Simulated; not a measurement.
# GeP, r2SCAN: a self-consistent calculation at fixed positions

Program: an electronic-structure code (development build), plane waves with its own PAW datasets. The system is an isolated atom, molecule or cluster in a periodic box.

## Input

Lengths are in Å, energies in eV and positions fractional. Keys for the starting density, mixing and convergence are left out.

```yaml
crystal:
  lattice:
    - [8.628004, 0.0, 0.0]
    - [0.0, 9.115046, 0.0]
    - [0.0, 0.0, 9.283987]
  atoms:
    - { symbol: Ge, position: [0.542485186, 0.431430784, 0.430312472], spin: 2.0 }
    - { symbol: P, position: [0.457514814, 0.568569216, 0.569687528] }
kpoints:
  mp_grid: { grid: [1, 1, 1], shift: [0.0, 0.0, 0.0] }
magnetization:
  spin_polarized: true
scf:
  occupations: { method: gaussian, width: 0.0124 }
hamiltonian:
  pseudopotentials: { kind: paw }
  xc: r2scan
basis:
  ecutwfc: 500
total_charge: 1
```

## Result

- Free energy: -5051.4994 eV per cell, -2525.7497 eV per atom (its zero depends on the PAW datasets)
- Energy extrapolated to zero smearing: -5051.4994 eV per cell
- Valence electrons: 18
- k-points at the start of the run: 1
- Spin: collinear
- Total spin moment of the cell: about 2.0 μB

Electrons near each atom are the smooth valence density's integral over a sphere (radii in Å: Ge 1.40, P 1.39). The spheres may overlap, only waves up to 11 Å⁻¹ are summed, and the values aren't ionic charges. The spin moments are the program's own, from other spheres that don't overlap.

| Atom | Electrons | Spin moment, μB |
|---|---|---|
| Ge 1 | 12.78 | 0.16 |
| P 2 | 4.32 | 0.40 |

Long-wave Fourier components of the smooth valence density, as its integral over the cell times exp(-iG·r), in electrons:

| h k l | d, Å | Re | Im |
|---|---|---|---|
| 0 0 1 | 9.284 | -15.5 | -3.65 |
| 0 1 0 | 9.115 | -15.5 | -3.59 |
| 1 0 0 | 8.628 | -16.2 | 2.27 |
| 0 1 1 | 6.504 | 10.6 | 6.47 |
| 0 1 -1 | 6.504 | 16.2 | -0.06 |
| 1 0 1 | 6.320 | 15.7 | 1.46 |
| 1 0 -1 | 6.320 | 12.3 | -5.51 |
| 1 1 0 | 6.266 | 15.6 | 1.40 |
| 1 -1 0 | 6.266 | 12.3 | -5.46 |
| 1 1 1 | 5.194 | -12.4 | -4.80 |
| 1 1 -1 | 5.194 | -14.6 | 2.29 |
| 1 -1 1 | 5.194 | -14.7 | 2.18 |
| 1 -1 -1 | 5.194 | -6.68 | 7.57 |
| 0 0 2 | 4.642 | 9.53 | 6.41 |

This state isn't known to be the ground state.
